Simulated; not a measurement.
# Pb3EuYSbNi, r2SCAN: a self-consistent calculation at fixed positions

Program: an electronic-structure code (development build), plane waves with its own PAW datasets. The cell is a stack of two films. It was generated, and needn't be a real material.

## Input

Lengths are in Å, energies in eV and positions fractional. Keys for the starting density, mixing and convergence are left out.

```yaml
crystal:
  lattice:
    - [4.560662, 0.08943, 0.055151]
    - [0.08943, 4.653652, 0.16784]
    - [0.103109, 0.313792, 8.720373]
  atoms:
    - { symbol: Pb, position: [0.431681, 0.958653, 0.159359] }
    - { symbol: Pb, position: [0.963285, 0.521197, 0.138168] }
    - { symbol: Pb, position: [0.031056, 0.899958, 0.467404] }
    - { symbol: Eu, position: [0.456791, 0.515856, 0.431441], spin: 7.0 }
    - { symbol: "Y", position: [0.825774, 0.665121, 0.729316] }
    - { symbol: Sb, position: [0.37103, 0.1073, 0.753564] }
    - { symbol: Ni, position: [0.906268, 0.16168, 0.899719], spin: 2.0 }
kpoints:
  mp_grid: { grid: [4, 4, 2], shift: [0.5, 0.0, 0.5] }
magnetization:
  spin_polarized: true
scf:
  occupations: { method: fermi_dirac }
hamiltonian:
  pseudopotentials: { kind: paw }
  xc: r2scan
basis:
  ecutwfc: 500
```

## Result

- Free energy: -60746.8173 eV per cell, -8678.1168 eV per atom (its zero depends on the PAW datasets)
- Energy extrapolated to zero smearing: -60746.7431 eV per cell
- Valence electrons: 103
- k-points at the start of the run: 16
- Spin: collinear
- Total spin moment of the cell: about 7.0 μB

Electrons near each atom are the smooth valence density's integral over a sphere (radii in Å: Pb 1.40, Eu 1.40, Y 1.40, Sb 1.40, Ni 1.38). The spheres may overlap, only waves up to 11 Å⁻¹ are summed, and the values aren't ionic charges. The spin moments are the program's own, from other spheres that don't overlap.

| Atom | Electrons | Spin moment, μB |
|---|---|---|
| Pb 1 | 12.06 | 0.01 |
| Pb 2 | 12.06 | 0.00 |
| Pb 3 | 12.37 | 0.01 |
| Eu 4 | 15.00 | 6.67 |
| Y 5 | 9.02 | 0.01 |
| Sb 6 | 13.24 | -0.01 |
| Ni 7 | 17.56 | -0.04 |

Long-wave Fourier components of the smooth valence density, as its integral over the cell times exp(-iG·r), in electrons:

| h k l | d, Å | Re | Im |
|---|---|---|---|
| 0 0 1 | 8.702 | 1.50 | 4.18 |
| 0 1 0 | 4.642 | 8.99 | -2.68 |
| 1 0 0 | 4.557 | 7.17 | -0.33 |
| 0 0 2 | 4.351 | -2.08 | 8.00 |
| 0 1 1 | 4.223 | 22.8 | -3.36 |
| 1 0 1 | 4.074 | 5.62 | 16.3 |
| 1 0 -1 | 4.001 | 18.9 | 3.65 |
| 0 1 -1 | 3.980 | -4.10 | -28.5 |
| 1 1 0 | 3.315 | 0.91 | -8.30 |
| 0 1 2 | 3.294 | 8.26 | 5.38 |
| 1 -1 0 | 3.193 | 1.21 | -6.24 |
| 1 0 2 | 3.182 | 5.72 | 7.02 |
| 1 1 1 | 3.169 | -12.2 | -14.5 |
| 1 0 -2 | 3.113 | 14.2 | -2.63 |

This state isn't known to be the ground state.
